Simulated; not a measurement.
# Na2Ge2Au2, a composed functional: a self-consistent calculation at fixed positions

Program: an electronic-structure code (development build), plane waves with its own PAW datasets. The cell matches entry 1510167 of the Crystallography Open Database, at 1.047 times its volume per atom.

## Input

Lengths are in Å, energies in eV and positions fractional. Keys for the starting density, mixing and convergence are left out.

```yaml
crystal:
  lattice:
    - [-2.245215, 3.675004, 3.823771]
    - [4.49043, 0.0, 0.0]
    - [2.245215, 3.675004, -3.823771]
  atoms:
    - { symbol: Na, position: [0.5913, 0.5913, 0.4087] }
    - { symbol: Na, position: [0.2201, 0.7201, 0.7799] }
    - { symbol: Ge, position: [0.64643, 0.32323, 0.99997] }
    - { symbol: Ge, position: [3.0e-05, 0.32323, 0.35357] }
    - { symbol: Au, position: [0.2028, 0.0, 0.2028] }
    - { symbol: Au, position: [0.7972, 0.0, 0.7972] }
kpoints:
  mp_grid: { grid: [4, 5, 4], shift: [0.0, 0.5, 0.0] }
magnetization:
  spin_polarized: false
scf:
  occupations: { method: fermi_dirac }
  lower_state_search: "off"
hamiltonian:
  pseudopotentials: { kind: paw }
  xc: { exchange: { b88: 0.19, rpbe: 0.81 }, correlation: pbe }
basis:
  ecutwfc: 420
```

## Result

- Free energy: -37920.1664 eV per cell, -6320.0277 eV per atom (its zero depends on the PAW datasets)
- Energy extrapolated to zero smearing: -37920.1369 eV per cell
- Valence electrons: 84
- k-points at the start of the run: 27
- Spin: not polarised

Electrons near each atom are the smooth valence density's integral over a sphere (radii in Å: Na 1.40, Ge 1.40, Au 1.40). The spheres may overlap, only waves up to 11 Å⁻¹ are summed, and the values aren't ionic charges.

| Atom | Electrons |
|---|---|
| Na 1 | 8.35 |
| Na 2 | 8.30 |
| Ge 3 | 12.89 |
| Ge 4 | 12.89 |
| Au 5 | 17.89 |
| Au 6 | 17.89 |

Long-wave Fourier components of the smooth valence density, as its integral over the cell times exp(-iG·r), in electrons:

| h k l | d, Å | Re | Im |
|---|---|---|---|
| 0 0 1 | 5.299 | 9.06 | -6.22 |
| 1 0 0 | 5.299 | 9.06 | 6.22 |
| 0 1 0 | 3.872 | 11.0 | -8.51 |
| 1 -1 -1 | 3.872 | 11.0 | -8.52 |
| 0 1 1 | 3.832 | -1.54 | 0.00 |
| 1 -1 0 | 3.832 | -1.54 | 0.00 |
| 1 0 -1 | 3.824 | 11.0 | 8.03 |
| 1 0 1 | 3.675 | -21.4 | 0.00 |
| 0 1 -1 | 2.707 | 19.6 | -9.86 |
| 1 1 0 | 2.707 | 19.6 | -9.86 |
| 1 -1 -2 | 2.707 | 19.6 | -9.86 |
| 2 -1 -1 | 2.707 | 19.6 | -9.86 |
| 0 1 2 | 2.666 | -18.9 | -19.3 |
| 1 1 1 | 2.666 | -18.9 | 19.3 |

This state isn't known to be the ground state.
